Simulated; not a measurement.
# CH2F, a composed functional: a self-consistent calculation at fixed positions

Program: an electronic-structure code (development build), plane waves with its own PAW datasets. The system is an isolated atom, molecule or cluster in a periodic box.

## Input

Lengths are in Å, energies in eV and positions fractional. Keys for the starting density, mixing and convergence are left out.

```yaml
crystal:
  lattice:
    - [9.917588, 0.0, 0.0]
    - [0.0, 11.044954, 0.0]
    - [0.0, 0.0, 10.921]
  atoms:
    - { symbol: C, position: [0.556394242, 0.489232091, 0.507379504], spin: 1.0 }
    - { symbol: H, position: [0.548511561, 0.462922899, 0.419562928] }
    - { symbol: F, position: [0.443605758, 0.57785502, 0.531284637] }
    - { symbol: H, position: [0.549975452, 0.42214498, 0.580437072] }
kpoints:
  mp_grid: { grid: [1, 1, 1], shift: [0.0, 0.0, 0.0] }
magnetization:
  spin_polarized: true
scf:
  occupations: { method: gaussian, width: 0.0622 }
hamiltonian:
  pseudopotentials: { kind: paw }
  xc:
    exchange: { pbe: { weight: 1.0, kappa: 0.95, mu: 0.2407 } }
    correlation: pbesol
basis:
  ecutwfc: 420
```

## Result

- Free energy: -1095.2598 eV per cell, -273.8149 eV per atom (its zero depends on the PAW datasets)
- Energy extrapolated to zero smearing: -1095.2598 eV per cell
- Valence electrons: 13
- k-points at the start of the run: 1
- Spin: collinear
- Total spin moment of the cell: about 1.0 μB

Electrons near each atom are the smooth valence density's integral over a sphere (radii in Å: C 1.06, H 0.66, F 0.96). The spheres may overlap, only waves up to 11 Å⁻¹ are summed, and the values aren't ionic charges. The spin moments are the program's own, from other spheres that don't overlap.

| Atom | Electrons | Spin moment, μB |
|---|---|---|
| C 1 | 4.17 | 0.15 |
| H 2 | 0.99 | 0.01 |
| F 3 | 6.67 | 0.08 |
| H 4 | 0.87 | 0.00 |

Long-wave Fourier components of the smooth valence density, as its integral over the cell times exp(-iG·r), in electrons:

| h k l | d, Å | Re | Im |
|---|---|---|---|
| 0 1 0 | 11.045 | -11.6 | 2.46 |
| 0 0 1 | 10.921 | -12.2 | 1.56 |
| 1 0 0 | 9.918 | -11.7 | -0.57 |
| 0 1 1 | 7.766 | 10.4 | -3.74 |
| 0 1 -1 | 7.766 | 11.5 | -1.08 |
| 1 1 0 | 7.379 | 11.9 | -1.88 |
| 1 -1 0 | 7.379 | 9.13 | 2.58 |
| 1 0 1 | 7.342 | 11.5 | -0.80 |
| 1 0 -1 | 7.342 | 10.7 | 2.02 |
| 1 1 1 | 6.114 | -11.1 | 3.25 |
| 1 1 -1 | 6.114 | -11.3 | 0.36 |
| 1 -1 1 | 6.114 | -9.44 | -1.63 |
| 1 -1 -1 | 6.114 | -7.77 | -3.54 |
| 0 2 0 | 5.522 | 8.15 | -3.99 |

This state isn't known to be the ground state.
